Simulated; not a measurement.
# F6C2Cl6Si2, a composed functional: a self-consistent calculation at fixed positions

Program: an electronic-structure code (development build), plane waves with its own PAW datasets. The cell is a crystal's, with a point defect. It was generated, and needn't be a real material.

## Input

Lengths are in Å, energies in eV and positions fractional. Keys for the starting density, mixing and convergence are left out.

```yaml
crystal:
  lattice:
    - [5.959717, 4.738774, -0.239]
    - [5.947602, -4.723739, -0.279571]
    - [0.579192, -0.026513, -6.25249]
  atoms:
    - { symbol: F, position: [0.349477, 0.353175, 0.241457] }
    - { symbol: C, position: [0.663555, 0.656946, 0.744423] }
    - { symbol: Cl, position: [0.323697, 0.955668, 0.205067] }
    - { symbol: Cl, position: [0.047229, 0.712314, 0.793114] }
    - { symbol: Cl, position: [0.685188, 0.049512, 0.819019] }
    - { symbol: Cl, position: [0.944603, 0.297209, 0.199622] }
    - { symbol: F, position: [0.368356, 0.38676, 0.013092] }
    - { symbol: F, position: [0.633807, 0.634299, 0.975659] }
    - { symbol: Cl, position: [0.172782, 0.168914, 0.611744] }
    - { symbol: Cl, position: [0.828218, 0.840735, 0.355174] }
    - { symbol: Si, position: [0.188824, 0.215397, 0.316622] }
    - { symbol: Si, position: [0.81367, 0.784833, 0.700243] }
    - { symbol: F, position: [0.547829, 0.280045, 0.313588] }
    - { symbol: F, position: [0.719831, 0.478612, 0.679496] }
    - { symbol: F, position: [0.485066, 0.702469, 0.677754] }
    - { symbol: C, position: [0.261886, 0.517597, 0.323644] }
kpoints:
  mp_grid: { grid: [3, 3, 3], shift: [0.5, 0.0, 0.0] }
magnetization:
  spin_polarized: false
scf:
  occupations: { method: fermi_dirac }
  lower_state_search: "off"
hamiltonian:
  pseudopotentials: { kind: paw }
  xc:
    exchange: { pbe: { weight: 1.0, kappa: 1.287, mu: 0.1701 } }
    correlation: lyp
basis:
  ecutwfc: 420
```

## Result

- Free energy: -13010.2045 eV per cell, -813.1378 eV per atom (its zero depends on the PAW datasets)
- Energy extrapolated to zero smearing: -13010.1887 eV per cell
- Valence electrons: 100
- k-points at the start of the run: 14
- Spin: not polarised

Electrons near each atom are the smooth valence density's integral over a sphere (radii in Å: F 0.96, C 1.06, Cl 1.28, Si 1.40). The spheres may overlap, only waves up to 11 Å⁻¹ are summed, and the values aren't ionic charges.

| Atom | Electrons |
|---|---|
| F 1 | 7.09 |
| C 2 | 4.98 |
| Cl 3 | 6.19 |
| Cl 4 | 6.39 |
| Cl 5 | 6.18 |
| Cl 6 | 6.26 |
| F 7 | 6.78 |
| F 8 | 6.74 |
| Cl 9 | 6.42 |
| Cl 10 | 6.22 |
| Si 11 | 4.84 |
| Si 12 | 4.85 |
| F 13 | 6.65 |
| F 14 | 6.75 |
| F 15 | 6.75 |
| C 16 | 3.61 |

Long-wave Fourier components of the smooth valence density, as the integral over the cell of the density times exp(-iG·r), in electrons:

| h k l | d, Å | Re | Im |
|---|---|---|---|
| 1 0 0 | 7.397 | -14.8 | 2.75 |
| 0 1 0 | 7.371 | -12.4 | -2.74 |
| 0 0 1 | 6.221 | 0.84 | -0.96 |
| 1 1 0 | 5.904 | -6.74 | 0.58 |
| 0 1 1 | 4.984 | -28.2 | -1.68 |
| 1 0 1 | 4.955 | -23.3 | 0.57 |
| 1 -1 0 | 4.731 | 24.1 | -2.66 |
| 1 1 1 | 4.606 | 13.5 | 4.90 |
| 1 0 -1 | 4.588 | 11.6 | -1.38 |
| 0 1 -1 | 4.554 | 17.2 | 3.03 |
| 1 1 -1 | 4.019 | -12.6 | 1.53 |
| 1 -1 -1 | 3.782 | 1.89 | 2.75 |
| 1 -1 1 | 3.750 | -0.26 | 1.86 |
| 2 0 0 | 3.698 | -7.06 | -0.27 |

This state isn't known to be the ground state.
